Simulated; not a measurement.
# Gd3F9, r2SCAN: a self-consistent calculation at fixed positions

Program: an electronic-structure code (development build), plane waves with its own PAW datasets. The cell is a known structure type with other elements put in, then strained and with its atoms displaced. It was generated, and needn't be a real material.

## Input

Lengths are in Å, energies in eV and positions fractional. Keys for the starting density, mixing and convergence are left out.

```yaml
crystal:
  lattice:
    - [5.658437, 0.003461, 0.081886]
    - [-2.826221, 4.817986, 0.020583]
    - [0.114803, 0.099603, 7.95247]
  atoms:
    - { symbol: Gd, position: [0.986653, 0.975663, 0.984601] }
    - { symbol: Gd, position: [0.329685, 0.654015, 0.667475] }
    - { symbol: Gd, position: [0.65713, 0.31968, 0.349064] }
    - { symbol: F, position: [0.663107, 0.672043, 0.50045] }
    - { symbol: F, position: [0.331371, 0.993901, 0.508645] }
    - { symbol: F, position: [0.983117, 0.322845, 0.50542] }
    - { symbol: F, position: [0.163378, 0.833909, 0.161609] }
    - { symbol: F, position: [0.177643, 0.357183, 0.18226] }
    - { symbol: F, position: [0.647157, 0.792699, 0.159531] }
    - { symbol: F, position: [0.852834, 0.173769, 0.840385] }
    - { symbol: F, position: [0.323173, 0.162129, 0.832659] }
    - { symbol: F, position: [0.834872, 0.658043, 0.825629] }
kpoints:
  mp_grid: { grid: [4, 4, 3], shift: [0.0, 0.5, 0.5] }
magnetization:
  spin_polarized: false
scf:
  occupations: { method: fermi_dirac, width: 0.0462 }
hamiltonian:
  pseudopotentials: { kind: paw }
  xc: r2scan
basis:
  ecutwfc: 500
```

## Result

- Free energy: -35319.0214 eV per cell, -2943.2518 eV per atom (its zero depends on the PAW datasets)
- Energy extrapolated to zero smearing: -35318.9500 eV per cell
- Valence electrons: 117
- k-points at the start of the run: 24
- Spin: not polarised

Electrons near each atom are the smooth valence density's integral over a sphere (radii in Å: Gd 1.40, F 0.96). The spheres may overlap, only waves up to 11 Å⁻¹ are summed, and the values aren't ionic charges.

| Atom | Electrons |
|---|---|
| Gd 1 | 16.29 |
| Gd 2 | 15.60 |
| Gd 3 | 15.60 |
| F 4 | 6.73 |
| F 5 | 6.75 |
| F 6 | 6.73 |
| F 7 | 6.70 |
| F 8 | 6.64 |
| F 9 | 6.69 |
| F 10 | 6.74 |
| F 11 | 6.74 |
| F 12 | 6.74 |

Long-wave Fourier components of the smooth valence density, as the integral over the cell of the density times exp(-iG·r), in electrons:

| h k l | d, Å | Re | Im |
|---|---|---|---|
| 0 0 1 | 7.948 | -1.48 | 2.94 |
| 1 0 0 | 4.880 | 6.28 | -0.17 |
| 1 -1 0 | 4.877 | 7.32 | -0.17 |
| 0 1 0 | 4.819 | 4.38 | 2.06 |
| 1 0 1 | 4.230 | 32.3 | 2.91 |
| 1 -1 1 | 4.179 | 14.0 | 0.76 |
| 0 1 1 | 4.167 | 12.8 | 5.50 |
| 1 -1 -1 | 4.135 | 32.0 | -1.85 |
| 1 0 -1 | 4.090 | 14.0 | -3.42 |
| 0 1 -1 | 4.075 | 29.9 | 2.87 |
| 0 0 2 | 3.974 | 1.67 | 2.43 |
| 1 0 2 | 3.140 | -13.7 | 7.55 |
| 0 1 2 | 3.105 | 42.2 | 4.32 |
| 1 -1 2 | 3.099 | 34.7 | -0.94 |

This state isn't known to be the ground state. Spin polarisation was switched off, and a magnetic state may lie much lower.
